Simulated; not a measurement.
# Ca3NPRh3Gd, a composed functional: a self-consistent calculation at fixed positions

Program: an electronic-structure code (development build), plane waves with its own PAW datasets. The cell is a stack of two films. It was generated, and needn't be a real material.

## Input

Lengths are in Å, energies in eV and positions fractional. Keys for the starting density, mixing and convergence are left out.

```yaml
crystal:
  lattice:
    - [4.23667, -0.122811, -0.029003]
    - [0.122811, -4.34549, 0.002676]
    - [-0.06148, -0.005672, 9.752837]
  atoms:
    - { symbol: Ca, position: [0.848201, 0.47445, 0.462019] }
    - { symbol: Ca, position: [0.34527, 0.954454, 0.440276] }
    - { symbol: Ca, position: [0.879716, 0.989507, 0.167433] }
    - { symbol: "N", position: [0.885567, 0.938753, 0.457166] }
    - { symbol: P, position: [0.343139, 0.477387, 0.139775] }
    - { symbol: Rh, position: [0.999676, 0.943637, 0.713688] }
    - { symbol: Rh, position: [0.954892, 0.435779, 0.90344] }
    - { symbol: Rh, position: [0.48179, 0.906671, 0.910231] }
    - { symbol: Gd, position: [0.485406, 0.393791, 0.704906] }
kpoints:
  mp_grid: { grid: [4, 4, 2], shift: [0.0, 0.0, 0.5] }
magnetization:
  spin_polarized: false
scf:
  occupations: { method: fermi_dirac }
  lower_state_search: "off"
hamiltonian:
  pseudopotentials: { kind: paw }
  xc: { exchange: pbe, correlation: pbe }
basis:
  ecutwfc: 420
```

## Result

- Free energy: -35124.6034 eV per cell, -3902.7337 eV per atom (its zero depends on the PAW datasets)
- Energy extrapolated to zero smearing: -35124.0821 eV per cell
- Valence electrons: 109
- k-points at the start of the run: 16
- Spin: not polarised

Electrons near each atom are the smooth valence density's integral over a sphere (radii in Å: Ca 1.40, N 1.02, P 1.39, Rh 1.40, Gd 1.40). The spheres may overlap, only waves up to 11 Å⁻¹ are summed, and the values aren't ionic charges.

| Atom | Electrons |
|---|---|
| Ca 1 | 8.97 |
| Ca 2 | 9.07 |
| Ca 3 | 8.45 |
| N 4 | 4.93 |
| P 5 | 4.21 |
| Rh 6 | 16.09 |
| Rh 7 | 16.00 |
| Rh 8 | 15.97 |
| Gd 9 | 16.03 |

Long-wave Fourier components of the smooth valence density, as its integral over the cell times exp(-iG·r), in electrons:

| h k l | d, Å | Re | Im |
|---|---|---|---|
| 0 0 1 | 9.752 | 3.81 | 31.5 |
| 0 0 2 | 4.876 | -1.93 | 13.2 |
| 0 1 0 | 4.340 | 8.85 | 1.07 |
| 1 0 0 | 4.231 | 6.54 | 6.08 |
| 0 1 1 | 3.968 | 0.97 | -3.75 |
| 0 1 -1 | 3.963 | -5.65 | 5.23 |
| 1 0 -1 | 3.901 | -3.95 | 3.01 |
| 1 0 1 | 3.863 | 0.17 | -2.83 |
| 0 0 3 | 3.251 | -6.36 | -7.20 |
| 0 1 2 | 3.245 | -7.24 | 3.68 |
| 0 1 -2 | 3.239 | 2.61 | 6.21 |
| 1 0 -2 | 3.217 | 0.03 | 3.44 |
| 1 0 2 | 3.175 | -1.40 | 1.64 |
| 1 1 0 | 3.120 | 3.30 | -4.36 |

This state isn't known to be the ground state.
